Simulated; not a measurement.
# W2Se4, r2SCAN: a self-consistent calculation at fixed positions

Program: an electronic-structure code (development build), plane waves with its own PAW datasets. The cell matches entry 9012193 of the Crystallography Open Database, at 1.011 times its volume per atom.

## Input

Lengths are in Å, energies in eV and positions fractional. Keys for the starting density, mixing and convergence are left out.

```yaml
crystal:
  lattice:
    - [3.29429467, 0.0, 0.0]
    - [-1.64714733, 2.85294751, 0.0]
    - [0.0, 0.0, 13.00854932]
  atoms:
    - { symbol: W, position: [0.33333, 0.66667, 0.25] }
    - { symbol: W, position: [0.66666, 0.33333, 0.75] }
    - { symbol: Se, position: [0.33333, 0.66667, 0.6211] }
    - { symbol: Se, position: [0.66666, 0.33333, 0.1211] }
    - { symbol: Se, position: [0.33333, 0.66667, 0.8789] }
    - { symbol: Se, position: [0.66667, 0.33334, 0.3789] }
kpoints:
  mp_grid: { grid: [6, 6, 2], shift: [0.0, 0.0, 0.0] }
magnetization:
  spin_polarized: false
scf:
  occupations: { method: fermi_dirac }
  lower_state_search: "off"
hamiltonian:
  pseudopotentials: { kind: paw }
  xc: r2scan
basis:
  ecutwfc: 500
```

## Result

- Free energy: -42710.7265 eV per cell, -7118.4544 eV per atom (its zero depends on the PAW datasets)
- Energy extrapolated to zero smearing: -42710.7262 eV per cell
- Valence electrons: 92
- k-points at the start of the run: 14
- Spin: not polarised

Electrons near each atom are the smooth valence density's integral over a sphere (radii in Å: W 1.40, Se 1.40). The spheres may overlap, only waves up to 11 Å⁻¹ are summed, and the values aren't ionic charges.

| Atom | Electrons |
|---|---|
| W 1 | 12.58 |
| W 2 | 12.58 |
| Se 3 | 15.28 |
| Se 4 | 15.28 |
| Se 5 | 15.28 |
| Se 6 | 15.28 |

Long-wave Fourier components of the smooth valence density, as its integral over the cell times exp(-iG·r), in electrons:

| h k l | d, Å | Re | Im |
|---|---|---|---|
| 0 0 2 | 6.504 | -21.1 | 0.00 |
| 0 0 4 | 3.252 | -29.5 | 0.00 |
| 0 1 0 | 2.853 | -28.0 | 0.00 |
| 1 0 0 | 2.853 | -28.0 | 0.00 |
| 1 -1 0 | 2.853 | -28.0 | 0.00 |
| 1 0 1 | 2.787 | 13.2 | 0.00 |
| 1 0 -1 | 2.787 | -13.2 | 0.00 |
| 1 -1 1 | 2.787 | -13.2 | 0.00 |
| 1 -1 -1 | 2.787 | 13.2 | 0.00 |
| 0 1 1 | 2.787 | -13.2 | 0.00 |
| 0 1 -1 | 2.787 | 13.2 | 0.00 |
| 0 1 2 | 2.613 | 5.10 | 0.00 |
| 0 1 -2 | 2.613 | 5.10 | 0.00 |
| 1 0 2 | 2.613 | 5.10 | 0.00 |

This state isn't known to be the ground state.
